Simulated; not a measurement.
# Nb4Ir4Ge4, r2SCAN: a self-consistent calculation at fixed positions

Program: an electronic-structure code (development build), plane waves with its own PAW datasets. The cell is a slab in vacuum. It was generated, and needn't be a real material.

## Input

Lengths are in Å, energies in eV and positions fractional. Keys for the starting density, mixing and convergence are left out.

```yaml
crystal:
  lattice:
    - [4.013056, 0.0, 0.0]
    - [0.078869, 7.693714, 0.0]
    - [0.0, 0.0, 22.99538816]
  atoms:
    - { symbol: Nb, position: [0.221965, 0.685148, 0.54698987], spin: -1.0 }
    - { symbol: Nb, position: [0.773029, 0.172385, 0.41778043], spin: -1.0 }
    - { symbol: Nb, position: [0.276773, 0.825817, 0.40172683], spin: -1.0 }
    - { symbol: Nb, position: [0.743748, 0.323455, 0.56961501], spin: -1.0 }
    - { symbol: Ir, position: [0.244211, 0.430735, 0.36963934], spin: 0.0 }
    - { symbol: Ir, position: [0.727459, 0.933768, 0.59543718], spin: 0.0 }
    - { symbol: Ir, position: [0.220641, 0.054499, 0.51508476], spin: 0.0 }
    - { symbol: Ir, position: [0.776034, 0.581107, 0.4565103], spin: 0.0 }
    - { symbol: Ge, position: [0.246783, 0.368644, 0.48173607], spin: 0.6 }
    - { symbol: Ge, position: [0.795831, 0.865649, 0.49207578], spin: 0.6 }
    - { symbol: Ge, position: [0.234208, 0.122268, 0.62197405], spin: 0.6 }
    - { symbol: Ge, position: [0.698036, 0.627612, 0.63036067], spin: 0.6 }
kpoints:
  mp_grid: { grid: [5, 3, 1], shift: [0.0, 0.5, 0.0] }
magnetization:
  spin_polarized: true
scf:
  occupations: { method: cold, width: 0.0141 }
  lower_state_search: "off"
hamiltonian:
  pseudopotentials: { kind: paw }
  xc: r2scan
efield:
  axis: 3
  dipole_correction: true
basis:
  ecutwfc: 500
```

## Result

- Free energy: -83254.2592 eV per cell, -6937.8549 eV per atom (its zero depends on the PAW datasets)
- Valence electrons: 176
- Spin: collinear
- Total spin moment of the cell: about -3.2 μB

Electrons near each atom are the smooth valence density's integral over a sphere (radii in Å: Nb 1.40, Ir 1.40, Ge 1.40). The spheres may overlap, only waves up to 11 Å⁻¹ are summed, and the values aren't ionic charges. The spin moments are the program's own, from other spheres that don't overlap.

| Atom | Electrons | Spin moment, μB |
|---|---|---|
| Nb 1 | 11.16 | 0.06 |
| Nb 2 | 10.88 | -0.53 |
| Nb 3 | 10.87 | -1.14 |
| Nb 4 | 10.98 | 0.02 |
| Ir 5 | 15.64 | -0.38 |
| Ir 6 | 16.06 | -0.01 |
| Ir 7 | 16.14 | -0.06 |
| Ir 8 | 15.97 | -0.15 |
| Ge 9 | 13.23 | 0.01 |
| Ge 10 | 13.74 | 0.01 |
| Ge 11 | 13.06 | 0.01 |
| Ge 12 | 12.91 | 0.00 |

Long-wave Fourier components of the smooth valence density, as the integral over the cell of the density times exp(-iG·r), in electrons:

| h k l | d, Å | Re | Im |
|---|---|---|---|
| 0 0 1 | 22.995 | -151 | 7.18 |
| 0 0 2 | 11.498 | 89.6 | -10.3 |
| 0 1 0 | 7.694 | 2.26 | 2.90 |
| 0 0 3 | 7.665 | -23.7 | 7.39 |
| 0 1 1 | 7.296 | -8.76 | 11.4 |
| 0 1 -1 | 7.296 | 0.86 | -17.7 |
| 0 1 2 | 6.394 | 12.9 | -18.2 |
| 0 1 -2 | 6.394 | 1.12 | 25.6 |
| 0 0 4 | 5.749 | -17.4 | 0.24 |
| 0 1 3 | 5.430 | -10.1 | 15.7 |
| 0 1 -3 | 5.430 | -4.95 | -23.5 |
| 0 1 4 | 4.605 | 0.96 | -7.77 |
| 0 1 -4 | 4.605 | 5.98 | 14.4 |
| 0 0 5 | 4.599 | 23.3 | -8.81 |

This state isn't known to be the ground state.
